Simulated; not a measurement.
# Rh3Th, r2SCAN: a self-consistent calculation at fixed positions

Program: an electronic-structure code (development build), plane waves with its own PAW datasets. The cell matches entry 1538275 of the Crystallography Open Database, at 1.042 times its volume per atom.

## Input

Lengths are in Å, energies in eV and positions fractional. Keys for the starting density, mixing and convergence are left out.

```yaml
crystal:
  lattice:
    - [4.23094082, 0.0, 0.0]
    - [0.0, 4.23094082, 0.0]
    - [0.0, 0.0, 4.23094082]
  atoms:
    - { symbol: Rh, position: [0.0, 0.5, 0.5] }
    - { symbol: Rh, position: [0.5, 0.0, 0.5] }
    - { symbol: Rh, position: [0.5, 0.5, 0.0] }
    - { symbol: Th, position: [0.0, 0.0, 0.0] }
kpoints:
  mp_grid: { grid: [4, 4, 4], shift: [0.0, 0.0, 0.0] }
magnetization:
  spin_polarized: false
scf:
  occupations: { method: gaussian, width: 0.0574 }
  lower_state_search: "off"
hamiltonian:
  pseudopotentials: { kind: paw }
  xc: r2scan
basis:
  ecutwfc: 500
```

## Result

- Free energy: -32493.0336 eV per cell, -8123.2584 eV per atom (its zero depends on the PAW datasets)
- Energy extrapolated to zero smearing: -32493.0323 eV per cell
- Valence electrons: 63
- k-points at the start of the run: 10
- Spin: not polarised

Electrons near each atom are the smooth valence density's integral over a sphere (radii in Å: Rh 1.40, Th 1.40). The spheres may overlap, only waves up to 11 Å⁻¹ are summed, and the values aren't ionic charges.

| Atom | Electrons |
|---|---|
| Rh 1 | 16.21 |
| Rh 2 | 16.21 |
| Rh 3 | 16.21 |
| Th 4 | 8.66 |

Long-wave Fourier components of the smooth valence density, as its integral over the cell times exp(-iG·r), in electrons:

| h k l | d, Å | Re | Im |
|---|---|---|---|
| 0 0 1 | 4.231 | -6.85 | 0.00 |
| 0 1 0 | 4.231 | -6.85 | 0.00 |
| 1 0 0 | 4.231 | -6.85 | 0.00 |
| 0 1 1 | 2.992 | -6.92 | 0.00 |
| 0 1 -1 | 2.992 | -6.92 | 0.00 |
| 1 0 1 | 2.992 | -6.92 | 0.00 |
| 1 0 -1 | 2.992 | -6.92 | 0.00 |
| 1 1 0 | 2.992 | -6.92 | 0.00 |
| 1 -1 0 | 2.992 | -6.92 | 0.00 |
| 1 1 1 | 2.443 | 28.4 | 0.00 |
| 1 1 -1 | 2.443 | 28.4 | 0.00 |
| 1 -1 1 | 2.443 | 28.4 | 0.00 |
| 1 -1 -1 | 2.443 | 28.4 | 0.00 |
| 0 0 2 | 2.115 | 23.1 | 0.00 |

This state isn't known to be the ground state.
